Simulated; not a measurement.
# Al4O11La4, r2SCAN: a self-consistent calculation at fixed positions

Program: an electronic-structure code (development build), plane waves with its own PAW datasets. The cell is a crystal's, with a point defect. It was generated, and needn't be a real material.

## Input

Lengths are in Å, energies in eV and positions fractional. Keys for the starting density, mixing and convergence are left out.

```yaml
crystal:
  lattice:
    - [3.80455906, 3.80455906, 0.0]
    - [-3.80455906, 3.80455906, 0.0]
    - [0.0, 0.0, 7.60911811]
  atoms:
    - { symbol: Al, position: [0.0, 0.0, 0.0] }
    - { symbol: Al, position: [0.0, 0.0, 0.5] }
    - { symbol: Al, position: [0.5, 0.5, 0.00014831], spin: 0.5 }
    - { symbol: Al, position: [0.5, 0.5, 0.49985169], spin: 0.5 }
    - { symbol: O, position: [0.25, 0.75, 0.0] }
    - { symbol: O, position: [0.25, 0.75, 0.5] }
    - { symbol: O, position: [0.75, 0.25, 0.0] }
    - { symbol: O, position: [0.75, 0.25, 0.5] }
    - { symbol: O, position: [0.25, 0.25, 0.0] }
    - { symbol: O, position: [0.25, 0.25, 0.5] }
    - { symbol: O, position: [0.75, 0.75, 0.0] }
    - { symbol: O, position: [0.75, 0.75, 0.5] }
    - { symbol: O, position: [0.0, 0.0, 0.25] }
    - { symbol: O, position: [0.0, 0.0, 0.75] }
    - { symbol: O, position: [0.5, 0.5, 0.25] }
    - { symbol: La, position: [0.5, 0.0, 0.25] }
    - { symbol: La, position: [0.5, 0.0, 0.75] }
    - { symbol: La, position: [0.0, 0.5, 0.25] }
    - { symbol: La, position: [0.0, 0.5, 0.75] }
kpoints:
  mp_grid: { grid: [4, 4, 3], shift: [0.0, 0.0, 0.5] }
magnetization:
  spin_polarized: true
scf:
  occupations: { method: fermi_dirac, width: 0.0784 }
hamiltonian:
  pseudopotentials: { kind: paw }
  xc: r2scan
basis:
  ecutwfc: 500
total_charge: 1
```

## Result

- Free energy: -33525.0164 eV per cell, -1764.4745 eV per atom (its zero depends on the PAW datasets)
- Energy extrapolated to zero smearing: -33525.0122 eV per cell
- Valence electrons: 121
- k-points at the start of the run: 12
- Spin: collinear
- Total spin moment of the cell: about 0.9 μB

Electrons near each atom are the smooth valence density's integral over a sphere (radii in Å: Al 1.40, O 0.95, La 1.40). The spheres may overlap, only waves up to 11 Å⁻¹ are summed, and the values aren't ionic charges. The spin moments are the program's own, from other spheres that don't overlap.

| Atom | Electrons | Spin moment, μB |
|---|---|---|
| Al 1 | 3.89 | 0.00 |
| Al 2 | 3.89 | 0.00 |
| Al 3 | 3.54 | 0.01 |
| Al 4 | 3.54 | 0.01 |
| O 5 | 5.81 | 0.02 |
| O 6 | 5.81 | 0.02 |
| O 7 | 5.81 | 0.02 |
| O 8 | 5.81 | 0.02 |
| O 9 | 5.81 | 0.02 |
| O 10 | 5.81 | 0.02 |
| O 11 | 5.81 | 0.02 |
| O 12 | 5.81 | 0.02 |
| O 13 | 5.82 | 0.02 |
| O 14 | 5.82 | 0.00 |
| O 15 | 5.82 | 0.00 |
| La 16 | 8.08 | 0.00 |
| La 17 | 8.10 | 0.04 |
| La 18 | 8.08 | 0.00 |
| La 19 | 8.10 | 0.04 |

Long-wave Fourier components of the smooth valence density, as its integral over the cell times exp(-iG·r), in electrons:

| h k l | d, Å | Re | Im |
|---|---|---|---|
| 0 0 1 | 7.609 | 0.00 | -5.86 |
| 0 1 0 | 5.380 | 5.62 | 0.00 |
| 1 0 0 | 5.380 | 5.62 | 0.00 |
| 0 1 1 | 4.393 | 0.00 | 5.44 |
| 0 1 -1 | 4.393 | 0.00 | -5.44 |
| 1 0 1 | 4.393 | 0.00 | 5.44 |
| 1 0 -1 | 4.393 | 0.00 | -5.44 |
| 1 -1 0 | 3.805 | -3.08 | 0.00 |
| 1 1 0 | 3.805 | -3.08 | 0.00 |
| 0 0 2 | 3.805 | 7.13 | 0.00 |
| 1 -1 1 | 3.403 | 0.00 | -4.90 |
| 1 -1 -1 | 3.403 | 0.00 | 4.90 |
| 1 1 1 | 3.403 | 0.00 | -4.90 |
| 1 1 -1 | 3.403 | 0.00 | 4.90 |

This state isn't known to be the ground state.
